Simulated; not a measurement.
# KSr2S6, a composed functional: a self-consistent calculation at fixed positions

Program: an electronic-structure code (development build), plane waves with its own PAW datasets. The cell is a known structure type with other elements put in, then strained and with its atoms displaced. It was generated, and needn't be a real material.

## Input

Lengths are in Å, energies in eV and positions fractional. Keys for the starting density, mixing and convergence are left out.

```yaml
crystal:
  lattice:
    - [0.014848, 5.649484, 0.024514]
    - [4.081689, 0.010851, -0.024732]
    - [2.114293, 2.782341, -10.983705]
  atoms:
    - { symbol: K, position: [0.062894, 0.971737, 0.978315] }
    - { symbol: Sr, position: [0.334011, 0.81719, 0.39298] }
    - { symbol: Sr, position: [0.716242, 0.221869, 0.631326] }
    - { symbol: S, position: [0.217516, 0.256468, 0.556537] }
    - { symbol: S, position: [0.864805, 0.749033, 0.432068] }
    - { symbol: S, position: [0.62308, 0.35714, 0.184913] }
    - { symbol: S, position: [0.172506, 0.485179, 0.229948] }
    - { symbol: S, position: [0.332063, 0.616373, 0.771038] }
    - { symbol: S, position: [0.827356, 0.575083, 0.807115] }
kpoints:
  mp_grid: { grid: [2, 3, 1], shift: [0, 0, 0] }
magnetization:
  spin_polarized: false
scf:
  occupations: { method: fermi_dirac }
hamiltonian:
  pseudopotentials: { kind: paw }
  xc:
    exchange: pbe
    correlation: pbe
    exx: { coeff: 0.173, omega: 0.29 }
basis:
  ecutwfc: 420
```

## Result

The hybrid ran on the mesh above. Its free energy and density were then corrected to a 4×5×2 mesh, by adding the change that a PBE run showed between the two meshes.

- Free energy: -14048.5894 eV per cell, -1560.9544 eV per atom (its zero depends on the PAW datasets)
- Valence electrons: 65
- k-points at the start of the run: 4
- Spin: not polarised

Electrons near each atom are the smooth valence density's integral over a sphere (radii in Å: K 1.40, Sr 1.40, S 1.32). The spheres may overlap, only waves up to 11 Å⁻¹ are summed, and the values aren't ionic charges.

| Atom | Electrons |
|---|---|
| K 1 | 7.82 |
| Sr 2 | 8.21 |
| Sr 3 | 8.09 |
| S 4 | 5.24 |
| S 5 | 5.19 |
| S 6 | 4.97 |
| S 7 | 4.98 |
| S 8 | 4.99 |
| S 9 | 5.02 |

Long-wave Fourier components of the smooth valence density, as its integral over the cell times exp(-iG·r), in electrons:

| h k l | d, Å | Re | Im |
|---|---|---|---|
| 0 0 1 | 10.983 | -9.94 | 1.93 |
| 0 0 2 | 5.491 | -1.10 | 2.05 |
| 1 0 0 | 5.483 | 4.11 | -3.77 |
| 1 0 1 | 5.460 | -0.73 | 2.15 |
| 1 0 -1 | 4.492 | 11.8 | -1.51 |
| 1 0 2 | 4.454 | 15.7 | 0.70 |
| 0 1 1 | 4.021 | 4.25 | 0.56 |
| 0 1 0 | 4.004 | -2.62 | 1.62 |
| 0 0 3 | 3.661 | 0.84 | -0.06 |
| 0 1 2 | 3.583 | -4.11 | 3.72 |
| 0 1 -1 | 3.547 | -2.61 | 0.80 |
| 1 0 -2 | 3.483 | 0.69 | -5.63 |
| 1 0 3 | 3.453 | 1.77 | 2.36 |
| 1 1 1 | 3.317 | 5.70 | 1.11 |

This state isn't known to be the ground state.
